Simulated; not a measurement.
# LiPtF6, PBE: a self-consistent calculation at fixed positions

Program: an electronic-structure code (development build), plane waves with its own PAW datasets. The cell is a crystal's, with a point defect. It was generated, and needn't be a real material.

## Input

Lengths are in Å, energies in eV and positions fractional. Keys for the starting density, mixing and convergence are left out.

```yaml
crystal:
  lattice:
    - [2.707713, 4.570868, 0.023648]
    - [-2.447236, 4.420482, 0.130149]
    - [-2.629631, 1.503043, 4.578274]
  atoms:
    - { symbol: Li, position: [0.5378, 0.92879, 0.528115] }
    - { symbol: Pt, position: [0.010303, 0.969497, 0.013096] }
    - { symbol: F, position: [0.23637, 0.133926, 0.744083] }
    - { symbol: F, position: [0.662388, 0.463378, 0.765939] }
    - { symbol: F, position: [0.891911, 0.844919, 0.770002] }
    - { symbol: F, position: [0.745695, 0.8986, 0.256908] }
    - { symbol: F, position: [0.384505, 0.493091, 0.274166] }
    - { symbol: F, position: [0.100223, 0.145173, 0.236849] }
kpoints:
  mp_grid: { grid: [4, 5, 4], shift: [0.0, 0.5, 0.0] }
magnetization:
  spin_polarized: false
scf:
  occupations: { method: cold, width: 0.1354 }
  lower_state_search: "off"
hamiltonian:
  pseudopotentials: { kind: paw }
  xc: pbe
basis:
  ecutwfc: 420
```

## Result

- Free energy: -17574.3799 eV per cell, -2196.7975 eV per atom (its zero depends on the PAW datasets)
- Energy extrapolated to zero smearing: -17574.3832 eV per cell
- Valence electrons: 63
- k-points at the start of the run: 42
- Spin: not polarised

Electrons near each atom are the smooth valence density's integral over a sphere (radii in Å: Li 1.40, Pt 1.40, F 0.96). The spheres may overlap, only waves up to 11 Å⁻¹ are summed, and the values aren't ionic charges.

| Atom | Electrons |
|---|---|
| Li 1 | 3.80 |
| Pt 2 | 17.43 |
| F 3 | 6.61 |
| F 4 | 6.74 |
| F 5 | 6.65 |
| F 6 | 6.65 |
| F 7 | 6.68 |
| F 8 | 6.62 |

Long-wave Fourier components of the smooth valence density, as its integral over the cell times exp(-iG·r), in electrons:

| h k l | d, Å | Re | Im |
|---|---|---|---|
| 0 0 1 | 4.494 | 11.9 | -0.72 |
| 1 0 0 | 4.312 | 13.6 | 1.08 |
| 1 1 0 | 4.212 | 11.4 | 1.45 |
| 0 1 1 | 4.211 | 11.3 | -0.07 |
| 1 0 -1 | 3.825 | 20.1 | -0.44 |
| 1 1 1 | 3.800 | 20.0 | -1.36 |
| 0 1 0 | 3.570 | 17.5 | 0.88 |
| 0 1 2 | 2.739 | 5.76 | 0.24 |
| 1 0 1 | 2.690 | 8.39 | 0.47 |
| 2 1 0 | 2.655 | -2.27 | -0.19 |
| 1 1 -1 | 2.649 | 6.00 | 2.84 |
| 1 -1 -1 | 2.572 | -6.82 | -2.32 |
| 1 2 1 | 2.522 | -0.64 | 2.20 |
| 1 1 2 | 2.350 | 3.56 | 1.40 |

This state isn't known to be the ground state.
